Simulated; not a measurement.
# NbCrF6, PBE +U: a self-consistent calculation at fixed positions

Program: an electronic-structure code (development build), plane waves with its own PAW datasets. The cell is a slab in vacuum. It was generated, and needn't be a real material.

## Input

Lengths are in Å, energies in eV and positions fractional. Keys for the starting density, mixing and convergence are left out.

```yaml
crystal:
  lattice:
    - [5.765319, 0.0, 0.0]
    - [2.70339, -4.800642, 0.0]
    - [0.0, 0.0, 17.3358]
  atoms:
    - { symbol: Nb, position: [0.70553, 0.852599, 0.156259], spin: 1.0 }
    - { symbol: Cr, position: [0.422467, 0.470575, 0.038303], spin: -3.0 }
    - { symbol: F, position: [0.815239, 0.003259, 0.226015], spin: 0.0 }
    - { symbol: F, position: [0.88163, 0.476937, 0.223503], spin: 0.0 }
    - { symbol: F, position: [0.589465, 0.662546, 0.105138], spin: 0.0 }
    - { symbol: F, position: [0.575287, 0.158451, 0.095716], spin: 0.0 }
    - { symbol: F, position: [0.415438, 0.953659, 0.227217], spin: 0.0 }
    - { symbol: F, position: [0.07573, 0.685624, 0.120516], spin: 0.0 }
kpoints:
  mp_grid: { grid: [4, 4, 1], shift: [0.5, 0.0, 0.0] }
magnetization:
  spin_polarized: true
scf:
  occupations: { method: fermi_dirac, width: 0.0908 }
hamiltonian:
  pseudopotentials: { kind: paw }
  xc: pbe
  hubbard:
    projectors: all-electron-ortho-atomic
    sites: [{ species: Cr, l: d, u_eff: 6.34 }]
basis:
  ecutwfc: 420
```

## Result

- Free energy: -12779.0093 eV per cell, -1597.3762 eV per atom (its zero depends on the PAW datasets)
- Energy extrapolated to zero smearing: -12779.0091 eV per cell
- Valence electrons: 69
- k-points at the start of the run: 8
- Spin: collinear
- Total spin moment of the cell: about -5.0 μB

Electrons near each atom are the smooth valence density's integral over a sphere (radii in Å: Nb 1.40, Cr 1.40, F 0.96). The spheres may overlap, only waves up to 11 Å⁻¹ are summed, and the values aren't ionic charges. The spin moments are the program's own, from other spheres that don't overlap.

| Atom | Electrons | Spin moment, μB |
|---|---|---|
| Nb 1 | 13.08 | -0.02 |
| Cr 2 | 13.42 | -3.23 |
| F 3 | 6.78 | 0.00 |
| F 4 | 6.63 | 0.00 |
| F 5 | 6.89 | 0.00 |
| F 6 | 6.91 | 0.00 |
| F 7 | 6.67 | 0.00 |
| F 8 | 6.73 | 0.00 |

Eigenvalues of the Hubbard occupation matrices (spin up; spin down):

- Cr 2 3d: 0.01 0.01 0.02 0.03 0.05; 0.95 0.98 0.99 0.99 1.00

Long-wave Fourier components of the smooth valence density, as its integral over the cell times exp(-iG·r), in electrons:

| h k l | d, Å | Re | Im |
|---|---|---|---|
| 0 0 1 | 17.336 | 39.6 | -47.6 |
| 0 0 2 | 8.668 | -8.17 | -42.7 |
| 0 0 3 | 5.779 | -18.1 | -9.68 |
| 1 0 0 | 5.024 | -16.6 | 14.1 |
| 1 1 0 | 4.861 | -5.73 | 13.0 |
| 1 0 1 | 4.825 | -1.04 | 9.19 |
| 1 0 -1 | 4.825 | -30.6 | -1.60 |
| 0 1 0 | 4.801 | -2.17 | 12.1 |
| 1 1 1 | 4.680 | 7.42 | 23.8 |
| 1 1 -1 | 4.680 | -1.75 | 2.22 |
| 0 1 1 | 4.627 | 1.90 | 0.18 |
| 0 1 -1 | 4.627 | -19.5 | 12.3 |
| 1 0 2 | 4.346 | -1.93 | -1.90 |
| 1 0 -2 | 4.346 | -23.1 | -23.5 |

This state isn't known to be the ground state.
